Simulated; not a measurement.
# In2P2ScSnPt2, a composed functional: a self-consistent calculation at fixed positions

Program: an electronic-structure code (development build), plane waves with its own PAW datasets. The cell is a stack of two films. It was generated, and needn't be a real material.

## Input

Lengths are in Å, energies in eV and positions fractional. Keys for the starting density, mixing and convergence are left out.

```yaml
crystal:
  lattice:
    - [4.367357, 0.015305, -0.030629]
    - [2.196933, 3.830692, -0.027882]
    - [-0.07889, -0.037376, 11.349551]
  atoms:
    - { symbol: In, position: [0.680081, 0.326206, 0.105855] }
    - { symbol: In, position: [0.137912, 0.535763, 0.391717] }
    - { symbol: P, position: [0.117358, 0.552679, 0.181344] }
    - { symbol: P, position: [0.491723, 0.910651, 0.455984] }
    - { symbol: Sc, position: [0.654665, 0.74894, 0.921601] }
    - { symbol: Sn, position: [0.892073, 0.271554, 0.720192] }
    - { symbol: Pt, position: [0.218061, 0.456687, 0.811446] }
    - { symbol: Pt, position: [0.667276, 0.787761, 0.643986] }
kpoints:
  mp_grid: { grid: [5, 5, 2], shift: [0.0, 0.0, 0.5] }
magnetization:
  spin_polarized: false
scf:
  occupations: { method: cold, width: 0.1884 }
  lower_state_search: "off"
hamiltonian:
  pseudopotentials: { kind: paw }
  xc:
    exchange: { pbe: { weight: 1.0, kappa: 1.097, mu: 0.1221 } }
    correlation: lyp
basis:
  ecutwfc: 420
```

## Result

- Free energy: -45255.3227 eV per cell, -5656.9153 eV per atom (its zero depends on the PAW datasets)
- Energy extrapolated to zero smearing: -45255.3261 eV per cell
- Valence electrons: 97
- k-points at the start of the run: 25
- Spin: not polarised

Electrons near each atom are the smooth valence density's integral over a sphere (radii in Å: In 1.40, P 1.39, Sc 1.40, Sn 1.40, Pt 1.40). The spheres may overlap, only waves up to 11 Å⁻¹ are summed, and the values aren't ionic charges.

| Atom | Electrons |
|---|---|
| In 1 | 11.62 |
| In 2 | 11.59 |
| P 3 | 4.60 |
| P 4 | 4.71 |
| Sc 5 | 9.59 |
| Sn 6 | 13.13 |
| Pt 7 | 17.32 |
| Pt 8 | 17.42 |

Long-wave Fourier components of the smooth valence density, as its integral over the cell times exp(-iG·r), in electrons:

| h k l | d, Å | Re | Im |
|---|---|---|---|
| 0 0 1 | 11.348 | 0.10 | 26.8 |
| 0 0 2 | 5.674 | -15.0 | -1.73 |
| 0 1 0 | 3.823 | -24.2 | 3.37 |
| 1 1 0 | 3.803 | -18.2 | 3.89 |
| 0 0 3 | 3.783 | 1.71 | -17.9 |
| 1 0 0 | 3.781 | 0.85 | 10.1 |
| 0 1 -1 | 3.630 | -2.69 | -8.59 |
| 1 1 -1 | 3.623 | 2.14 | 14.5 |
| 0 1 1 | 3.616 | -9.12 | -10.3 |
| 1 0 -1 | 3.596 | 2.52 | 3.13 |
| 1 1 1 | 3.590 | 19.0 | -13.7 |
| 1 0 1 | 3.578 | -10.8 | 3.95 |
| 1 1 -2 | 3.182 | 14.8 | 8.08 |
| 0 1 -2 | 3.180 | 12.6 | 21.6 |

This state isn't known to be the ground state.
